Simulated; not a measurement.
# F12Ag2Pd2, r2SCAN: a self-consistent calculation at fixed positions

Program: an electronic-structure code (development build), plane waves with its own PAW datasets. The cell is strained, with displaced atoms. It was generated, and needn't be a real material. It carries a charge of -1 e.

## Input

Lengths are in Å, energies in eV and positions fractional. Keys for the starting density, mixing and convergence are left out.

```yaml
crystal:
  lattice:
    - [2.383654, 4.344221, -0.103079]
    - [-5.060643, 0.053024, 0.074173]
    - [-2.411877, -1.404005, 9.571324]
  atoms:
    - { symbol: F, position: [0.365386, 0.934879, 0.141271] }
    - { symbol: F, position: [0.63363, 0.058212, 0.859283] }
    - { symbol: F, position: [0.010335, 0.489909, 0.354329] }
    - { symbol: F, position: [0.977247, 0.532174, 0.629444] }
    - { symbol: Ag, position: [0.485048, 0.49409, 0.494998] }
    - { symbol: F, position: [0.749332, 0.879838, 0.364044] }
    - { symbol: F, position: [0.257861, 0.132235, 0.630761] }
    - { symbol: Ag, position: [0.991994, 0.994723, 1.4e-05] }
    - { symbol: F, position: [0.411081, 0.172319, 0.363621] }
    - { symbol: F, position: [0.595375, 0.83316, 0.630824] }
    - { symbol: F, position: [0.975164, 0.261779, 0.12578] }
    - { symbol: F, position: [0.033757, 0.725301, 0.868314] }
    - { symbol: F, position: [0.67193, 0.553795, 0.130776] }
    - { symbol: F, position: [0.346141, 0.46083, 0.863034] }
    - { symbol: Pd, position: [0.707388, 0.224393, 0.242051] }
    - { symbol: Pd, position: [0.308263, 0.793923, 0.748874] }
kpoints:
  mp_grid: { grid: [4, 4, 2], shift: [0.5, 0.5, 0.5] }
magnetization:
  spin_polarized: false
scf:
  occupations: { method: fermi_dirac }
  lower_state_search: "off"
hamiltonian:
  pseudopotentials: { kind: paw }
  xc: r2scan
total_charge: -1
basis:
  ecutwfc: 500
```

## Result

- Free energy: -38878.6148 eV per cell, -2429.9134 eV per atom (its zero depends on the PAW datasets)
- Energy extrapolated to zero smearing: -38878.5077 eV per cell
- Valence electrons: 159
- k-points at the start of the run: 16
- Spin: not polarised

Electrons near each atom are the smooth valence density's integral over a sphere (radii in Å: F 0.96, Ag 1.40, Pd 1.40). The spheres may overlap, only waves up to 11 Å⁻¹ are summed, and the values aren't ionic charges.

| Atom | Electrons |
|---|---|
| F 1 | 6.77 |
| F 2 | 6.79 |
| F 3 | 6.77 |
| F 4 | 6.73 |
| Ag 5 | 18.00 |
| F 6 | 6.75 |
| F 7 | 6.78 |
| Ag 8 | 18.02 |
| F 9 | 6.69 |
| F 10 | 6.69 |
| F 11 | 6.75 |
| F 12 | 6.73 |
| F 13 | 6.78 |
| F 14 | 6.75 |
| Pd 15 | 18.48 |
| Pd 16 | 18.42 |

Long-wave Fourier components of the smooth valence density, as the integral over the cell of the density times exp(-iG·r), in electrons:

| h k l | d, Å | Re | Im |
|---|---|---|---|
| 0 0 1 | 9.511 | 0.76 | -0.97 |
| 0 0 2 | 4.756 | -6.82 | -1.03 |
| 0 1 0 | 4.408 | 6.66 | 0.78 |
| 1 0 0 | 4.311 | -9.47 | 0.47 |
| 0 1 1 | 4.259 | -5.65 | 1.90 |
| 1 -1 -1 | 4.256 | 2.48 | 0.63 |
| 1 0 -1 | 4.193 | -3.77 | 4.29 |
| 1 -1 0 | 4.098 | -5.33 | 0.06 |
| 0 1 -1 | 3.782 | 56.0 | -1.24 |
| 1 0 1 | 3.705 | 56.1 | 0.90 |
| 1 -1 -2 | 3.701 | 57.6 | -0.04 |
| 0 1 2 | 3.516 | -7.35 | -1.48 |
| 1 0 -2 | 3.491 | 8.23 | 0.51 |
| 1 -1 1 | 3.411 | -6.81 | 0.24 |

This state isn't known to be the ground state.
